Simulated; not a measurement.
# Ba4Cd4As6, a composed functional: a self-consistent calculation at fixed positions

Program: an electronic-structure code (development build), plane waves with its own PAW datasets. The cell is a slab in vacuum. It was generated, and needn't be a real material.

## Input

Lengths are in Å, energies in eV and positions fractional. Keys for the starting density, mixing and convergence are left out.

```yaml
crystal:
  lattice:
    - [4.569428, 0.0, 0.0]
    - [2.239816, -10.457103, 0.0]
    - [0.0, 0.0, 23.59874291]
  atoms:
    - { symbol: Ba, position: [0.141028, 0.314268, 0.4071564] }
    - { symbol: Ba, position: [0.48776, 0.635375, 0.49840801] }
    - { symbol: Ba, position: [0.336738, 0.94187, 0.36018868] }
    - { symbol: Ba, position: [0.335509, 0.994122, 0.54835138] }
    - { symbol: Cd, position: [0.986223, 0.680687, 0.37709034] }
    - { symbol: Cd, position: [0.702645, 0.271616, 0.53463538] }
    - { symbol: Cd, position: [0.023157, 0.594953, 0.62080528] }
    - { symbol: Cd, position: [0.166294, 0.290521, 0.63981132] }
    - { symbol: As, position: [0.919067, 0.851888, 0.46317927] }
    - { symbol: As, position: [0.793455, 0.090477, 0.44327665] }
    - { symbol: As, position: [0.738566, 0.143212, 0.62925569] }
    - { symbol: As, position: [0.461336, 0.733383, 0.62460413] }
    - { symbol: As, position: [0.115933, 0.418236, 0.53101281] }
    - { symbol: As, position: [0.554491, 0.531415, 0.37123435] }
kpoints:
  mp_grid: { grid: [4, 2, 1], shift: [0.0, 0.0, 0.0] }
magnetization:
  spin_polarized: false
scf:
  occupations: { method: gaussian, width: 0.0869 }
  lower_state_search: "off"
hamiltonian:
  pseudopotentials: { kind: paw }
  xc: { exchange: r2scan, correlation: pbe }
efield:
  axis: 3
  dipole_correction: true
basis:
  ecutwfc: 500
```

## Result

- Free energy: -86118.5919 eV per cell, -6151.3280 eV per atom (its zero depends on the PAW datasets)
- Energy extrapolated to zero smearing: -86118.5771 eV per cell
- Valence electrons: 210
- k-points at the start of the run: 6
- Spin: not polarised

Electrons near each atom are the smooth valence density's integral over a sphere (radii in Å: Ba 1.40, Cd 1.40, As 1.40). The spheres may overlap, only waves up to 11 Å⁻¹ are summed, and the values aren't ionic charges.

| Atom | Electrons |
|---|---|
| Ba 1 | 7.38 |
| Ba 2 | 7.42 |
| Ba 3 | 7.35 |
| Ba 4 | 7.35 |
| Cd 5 | 18.70 |
| Cd 6 | 18.77 |
| Cd 7 | 18.66 |
| Cd 8 | 18.59 |
| As 9 | 14.10 |
| As 10 | 14.08 |
| As 11 | 14.03 |
| As 12 | 13.96 |
| As 13 | 14.13 |
| As 14 | 14.00 |

Long-wave Fourier components of the smooth valence density, as its integral over the cell times exp(-iG·r), in electrons:

| h k l | d, Å | Re | Im |
|---|---|---|---|
| 0 0 1 | 23.599 | -168 | 14.2 |
| 0 0 2 | 11.799 | 70.4 | -18.9 |
| 0 1 0 | 10.457 | -22.3 | -4.59 |
| 0 1 1 | 9.560 | 37.5 | 2.71 |
| 0 1 -1 | 9.560 | -7.14 | 10.2 |
| 0 0 3 | 7.866 | 23.6 | 11.2 |
| 0 1 2 | 7.826 | -28.7 | -3.26 |
| 0 1 -2 | 7.826 | 32.0 | -19.1 |
| 0 1 3 | 6.286 | 3.88 | 3.39 |
| 0 1 -3 | 6.286 | -38.8 | 29.0 |
| 0 0 4 | 5.900 | -63.2 | 2.81 |
| 0 2 0 | 5.229 | -25.5 | -21.9 |
| 0 1 4 | 5.138 | 16.0 | 0.08 |
| 0 1 -4 | 5.138 | 27.9 | -36.7 |

This state isn't known to be the ground state.
